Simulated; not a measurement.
# B2Au, PBE: a self-consistent calculation at fixed positions

Program: an electronic-structure code (development build), plane waves with its own PAW datasets. The cell matches entry 1510576 of the Crystallography Open Database, at 1.043 times its volume per atom.

## Input

Lengths are in Å, energies in eV and positions fractional. Keys for the starting density, mixing and convergence are left out.

```yaml
crystal:
  lattice:
    - [3.184713, 0.0, 0.0]
    - [-1.592356, 2.758042, 0.0]
    - [0.0, 0.0, 3.570124]
  atoms:
    - { symbol: B, position: [0.3333, 0.6667, 0.5] }
    - { symbol: B, position: [0.6666, 0.3333, 0.5] }
    - { symbol: Au, position: [0.0, 0.0, 0.0] }
kpoints:
  mp_grid: { grid: [6, 6, 5], shift: [0.0, 0.0, 0.5] }
magnetization:
  spin_polarized: false
scf:
  occupations: { method: fermi_dirac }
  lower_state_search: "off"
hamiltonian:
  pseudopotentials: { kind: paw }
  xc: pbe
basis:
  ecutwfc: 420
```

## Result

- Free energy: -13458.6933 eV per cell, -4486.2311 eV per atom (its zero depends on the PAW datasets)
- Energy extrapolated to zero smearing: -13458.6684 eV per cell
- Valence electrons: 25
- k-points at the start of the run: 39
- Spin: not polarised

Electrons near each atom are the smooth valence density's integral over a sphere (radii in Å: B 1.15, Au 1.40). The spheres may overlap, only waves up to 11 Å⁻¹ are summed, and the values aren't ionic charges.

| Atom | Electrons |
|---|---|
| B 1 | 2.99 |
| B 2 | 2.99 |
| Au 3 | 17.92 |

Long-wave Fourier components of the smooth valence density, as its integral over the cell times exp(-iG·r), in electrons:

| h k l | d, Å | Re | Im |
|---|---|---|---|
| 0 0 1 | 3.570 | 9.82 | 0.00 |
| 1 0 0 | 2.758 | 9.65 | 0.00 |
| 1 -1 0 | 2.758 | 9.65 | 0.00 |
| 0 1 0 | 2.758 | 9.65 | 0.00 |
| 1 0 1 | 2.183 | 8.80 | 0.00 |
| 1 0 -1 | 2.183 | 8.80 | 0.00 |
| 1 -1 1 | 2.183 | 8.80 | 0.00 |
| 1 -1 -1 | 2.183 | 8.80 | 0.00 |
| 0 1 1 | 2.183 | 8.80 | 0.00 |
| 0 1 -1 | 2.183 | 8.80 | 0.00 |
| 0 0 2 | 1.785 | 6.52 | 0.00 |
| 2 -1 0 | 1.592 | 4.48 | 0.00 |
| 1 1 0 | 1.592 | 4.48 | 0.00 |
| 1 -2 0 | 1.592 | 4.48 | 0.00 |

This state isn't known to be the ground state.
